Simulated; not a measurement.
# Cu4Ge4La3, PBE: a self-consistent calculation at fixed positions

Program: an electronic-structure code (development build), plane waves with its own PAW datasets. The cell is a known structure type with other elements put in, then strained and with its atoms displaced. It was generated, and needn't be a real material.

## Input

Lengths are in Å, energies in eV and positions fractional. Keys for the starting density, mixing and convergence are left out.

```yaml
crystal:
  lattice:
    - [0.03904, -0.033277, 4.215201]
    - [0.038737, -6.517939, 0.052933]
    - [6.878257, 3.235173, -2.069246]
  atoms:
    - { symbol: Cu, position: [0.413397, 0.163637, 0.701101] }
    - { symbol: Cu, position: [0.731318, 0.887624, 0.392647] }
    - { symbol: Cu, position: [0.377947, 0.52425, 0.654959] }
    - { symbol: Cu, position: [0.679008, 0.479465, 0.337944] }
    - { symbol: Ge, position: [0.552259, 0.810499, 0.013051] }
    - { symbol: Ge, position: [0.487199, 0.215329, 0.028909] }
    - { symbol: Ge, position: [0.23227, 0.741457, 0.409292] }
    - { symbol: Ge, position: [0.8277, 0.288784, 0.572379] }
    - { symbol: La, position: [0.985528, 0.492461, 0.960211] }
    - { symbol: La, position: [0.119611, 0.100904, 0.208876] }
    - { symbol: La, position: [0.900364, 0.888319, 0.74804] }
kpoints:
  mp_grid: { grid: [5, 3, 3], shift: [0.0, 0.0, 0.0] }
magnetization:
  spin_polarized: false
scf:
  occupations: { method: tetrahedron }
  lower_state_search: "off"
hamiltonian:
  pseudopotentials: { kind: paw }
  xc: pbe
basis:
  ecutwfc: 420
```

## Result

- Free energy: -62433.0800 eV per cell, -5675.7345 eV per atom (its zero depends on the PAW datasets)
- Valence electrons: 165
- k-points at the start of the run: 23
- Spin: not polarised

Electrons near each atom are the smooth valence density's integral over a sphere (radii in Å: Cu 1.40, Ge 1.40, La 1.40). The spheres may overlap, only waves up to 11 Å⁻¹ are summed, and the values aren't ionic charges.

| Atom | Electrons |
|---|---|
| Cu 1 | 18.79 |
| Cu 2 | 18.94 |
| Cu 3 | 18.69 |
| Cu 4 | 18.78 |
| Ge 5 | 13.38 |
| Ge 6 | 13.48 |
| Ge 7 | 13.18 |
| Ge 8 | 13.31 |
| La 9 | 8.51 |
| La 10 | 8.54 |
| La 11 | 8.50 |

Long-wave Fourier components of the smooth valence density, as its integral over the cell times exp(-iG·r), in electrons:

| h k l | d, Å | Re | Im |
|---|---|---|---|
| 0 0 1 | 6.916 | -25.0 | 3.28 |
| 0 1 0 | 5.922 | -3.97 | -3.45 |
| 0 1 -1 | 5.869 | -8.26 | -3.17 |
| 1 0 0 | 4.052 | -34.3 | 12.6 |
| 1 0 -1 | 4.011 | -26.4 | 0.35 |
| 0 1 1 | 3.785 | 28.4 | -7.88 |
| 0 1 -2 | 3.744 | 35.6 | 8.02 |
| 1 1 -1 | 3.565 | -5.74 | 0.81 |
| 1 -1 0 | 3.514 | 5.26 | -4.20 |
| 0 0 2 | 3.458 | 4.12 | 1.17 |
| 0 2 -1 | 3.259 | -27.9 | -4.10 |
| 1 1 0 | 3.197 | 1.54 | 9.44 |
| 1 -1 1 | 3.144 | -4.28 | -7.38 |
| 1 1 -2 | 3.141 | -12.7 | 0.49 |

This state isn't known to be the ground state.
